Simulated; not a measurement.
# SiPt2As2, r2SCAN: a self-consistent calculation at fixed positions

Program: an electronic-structure code (development build), plane waves with its own PAW datasets. The cell is a known structure type with other elements put in, at an estimated volume. It was generated, and needn't be a real material.

## Input

Lengths are in Å, energies in eV and positions fractional. Keys for the starting density, mixing and convergence are left out.

```yaml
crystal:
  lattice:
    - [0.0, 4.182042, 0.0]
    - [4.182042, 0.0, 0.0]
    - [2.091021, 2.091021, -4.937217]
  atoms:
    - { symbol: Si, position: [0.0, 0.0, 0.0] }
    - { symbol: Pt, position: [0.75, 0.25, 0.5] }
    - { symbol: Pt, position: [0.25, 0.75, 0.5] }
    - { symbol: As, position: [0.3842, 0.3842, 0.2316] }
    - { symbol: As, position: [0.6158, 0.6158, 0.7684] }
kpoints:
  mp_grid: { grid: [5, 5, 4], shift: [0.0, 0.0, 0.0] }
magnetization:
  spin_polarized: false
scf:
  occupations: { method: fermi_dirac }
  lower_state_search: "off"
hamiltonian:
  pseudopotentials: { kind: paw }
  xc: r2scan
basis:
  ecutwfc: 500
```

## Result

- Free energy: -35439.9631 eV per cell, -7087.9926 eV per atom (its zero depends on the PAW datasets)
- Energy extrapolated to zero smearing: -35439.9230 eV per cell
- Valence electrons: 70
- k-points at the start of the run: 33
- Spin: not polarised

Electrons near each atom are the smooth valence density's integral over a sphere (radii in Å: Si 1.40, Pt 1.40, As 1.40). The spheres may overlap, only waves up to 11 Å⁻¹ are summed, and the values aren't ionic charges.

| Atom | Electrons |
|---|---|
| Si 1 | 2.74 |
| Pt 2 | 17.23 |
| Pt 3 | 17.23 |
| As 4 | 14.55 |
| As 5 | 14.55 |

Long-wave Fourier components of the smooth valence density, as its integral over the cell times exp(-iG·r), in electrons:

| h k l | d, Å | Re | Im |
|---|---|---|---|
| 0 0 1 | 4.937 | -24.2 | 0.00 |
| 0 1 0 | 3.851 | -15.4 | 0.00 |
| 0 1 1 | 3.851 | -15.4 | 0.00 |
| 1 0 0 | 3.851 | -15.4 | 0.00 |
| 1 0 1 | 3.851 | -15.4 | 0.00 |
| 1 1 1 | 2.957 | -0.81 | 0.00 |
| 1 -1 0 | 2.957 | -0.81 | 0.00 |
| 0 1 2 | 2.587 | 10.9 | 0.00 |
| 0 1 -1 | 2.587 | 10.9 | 0.00 |
| 1 0 2 | 2.587 | 10.9 | 0.00 |
| 1 0 -1 | 2.587 | 10.9 | 0.00 |
| 1 1 0 | 2.537 | 20.8 | 0.00 |
| 1 1 2 | 2.537 | 20.8 | 0.00 |
| 1 -1 1 | 2.537 | 20.8 | 0.00 |

This state isn't known to be the ground state.
